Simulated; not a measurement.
# TiAu2, PBE: a self-consistent calculation at fixed positions

Program: an electronic-structure code (development build), plane waves with its own PAW datasets. The cell is a crystal's, with a point defect. It was generated, and needn't be a real material.

## Input

Lengths are in Å, energies in eV and positions fractional. Keys for the starting density, mixing and convergence are left out.

```yaml
crystal:
  lattice:
    - [0.03, 3.378523, 3.335081]
    - [3.219568, 0.029777, 3.335304]
    - [3.167757, 3.326935, 0.081588]
  atoms:
    - { symbol: Ti, position: [0.470057, 0.518268, 0.534335] }
    - { symbol: Au, position: [0.151214, 0.237041, 0.211948] }
    - { symbol: Au, position: [0.772179, 0.758461, 0.722451] }
kpoints:
  mp_grid: { grid: [5, 5, 5], shift: [0.5, 0.5, 0.0] }
magnetization:
  spin_polarized: false
scf:
  occupations: { method: fermi_dirac, width: 0.0409 }
  lower_state_search: "off"
hamiltonian:
  pseudopotentials: { kind: paw }
  xc: pbe
basis:
  ecutwfc: 420
```

## Result

- Free energy: -28798.0188 eV per cell, -9599.3396 eV per atom (its zero depends on the PAW datasets)
- Energy extrapolated to zero smearing: -28798.0095 eV per cell
- Valence electrons: 50
- k-points at the start of the run: 63
- Spin: not polarised

Electrons near each atom are the smooth valence density's integral over a sphere (radii in Å: Ti 1.40, Au 1.40). The spheres may overlap, only waves up to 11 Å⁻¹ are summed, and the values aren't ionic charges.

| Atom | Electrons |
|---|---|
| Ti 1 | 10.73 |
| Au 2 | 17.86 |
| Au 3 | 17.81 |

Long-wave Fourier components of the smooth valence density, as its integral over the cell times exp(-iG·r), in electrons:

| h k l | d, Å | Re | Im |
|---|---|---|---|
| 1 1 1 | 3.827 | -19.9 | -4.51 |
| 0 1 0 | 3.784 | -6.48 | 0.98 |
| 1 0 0 | 3.779 | 1.77 | 0.88 |
| 0 0 1 | 3.703 | -7.18 | 1.97 |
| 1 0 1 | 3.337 | -13.2 | -10.3 |
| 1 1 0 | 3.293 | -14.3 | -5.15 |
| 0 1 1 | 3.178 | -16.7 | -7.81 |
| 2 1 1 | 2.373 | 14.9 | 7.88 |
| 1 2 1 | 2.316 | 19.0 | 5.36 |
| 0 1 -1 | 2.316 | 22.9 | -2.78 |
| 1 -1 0 | 2.310 | 21.6 | 5.43 |
| 1 1 2 | 2.293 | 17.2 | 7.31 |
| 1 0 -1 | 2.258 | 21.0 | 2.72 |
| 2 1 2 | 2.015 | 1.98 | 9.63 |

This state isn't known to be the ground state.
